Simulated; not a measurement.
# KI, r2SCAN: a self-consistent calculation at fixed positions

Program: an electronic-structure code (development build), plane waves with its own PAW datasets. The cell is a known structure type with other elements put in, then strained and with its atoms displaced. It was generated, and needn't be a real material.

## Input

Lengths are in Å, energies in eV and positions fractional. Keys for the starting density, mixing and convergence are left out.

```yaml
crystal:
  lattice:
    - [0.001023, 3.553818, 3.559461]
    - [3.549701, -0.002771, 3.563255]
    - [3.539844, 3.547755, 0.007087]
  atoms:
    - { symbol: K, position: [0.062289, 0.005672, 0.942849] }
    - { symbol: I, position: [0.453787, 0.479777, 0.454775] }
kpoints:
  mp_grid: { grid: [5, 5, 5], shift: [0.0, 0.0, 0.5] }
magnetization:
  spin_polarized: false
scf:
  occupations: { method: fermi_dirac }
  lower_state_search: "off"
hamiltonian:
  pseudopotentials: { kind: paw }
  xc: r2scan
basis:
  ecutwfc: 500
```

## Result

- Free energy: -9073.7080 eV per cell, -4536.8540 eV per atom (its zero depends on the PAW datasets)
- Energy extrapolated to zero smearing: -9073.7080 eV per cell
- Valence electrons: 26
- k-points at the start of the run: 63
- Spin: not polarised

Electrons near each atom are the smooth valence density's integral over a sphere (radii in Å: K 1.40, I 1.40). The spheres may overlap, only waves up to 11 Å⁻¹ are summed, and the values aren't ionic charges.

| Atom | Electrons |
|---|---|
| K 1 | 7.84 |
| I 2 | 15.16 |

Long-wave Fourier components of the smooth valence density, as its integral over the cell times exp(-iG·r), in electrons:

| h k l | d, Å | Re | Im |
|---|---|---|---|
| 0 1 0 | 4.107 | -6.32 | -1.84 |
| 1 1 1 | 4.103 | -3.41 | -8.64 |
| 1 0 0 | 4.101 | -6.35 | -6.05 |
| 0 0 1 | 4.092 | -6.30 | -1.35 |
| 1 1 0 | 3.558 | 15.8 | 2.33 |
| 1 0 1 | 3.552 | 15.5 | 6.12 |
| 0 1 1 | 3.544 | 16.1 | 6.46 |
| 2 1 1 | 2.515 | 8.41 | 5.24 |
| 1 2 1 | 2.515 | 9.90 | 5.82 |
| 0 1 -1 | 2.513 | 12.2 | -2.93 |
| 1 -1 0 | 2.512 | 12.3 | -0.08 |
| 1 0 -1 | 2.507 | 11.5 | -2.79 |
| 1 1 2 | 2.506 | 8.67 | 8.25 |
| 2 2 1 | 2.146 | -0.09 | -7.92 |

This state isn't known to be the ground state.
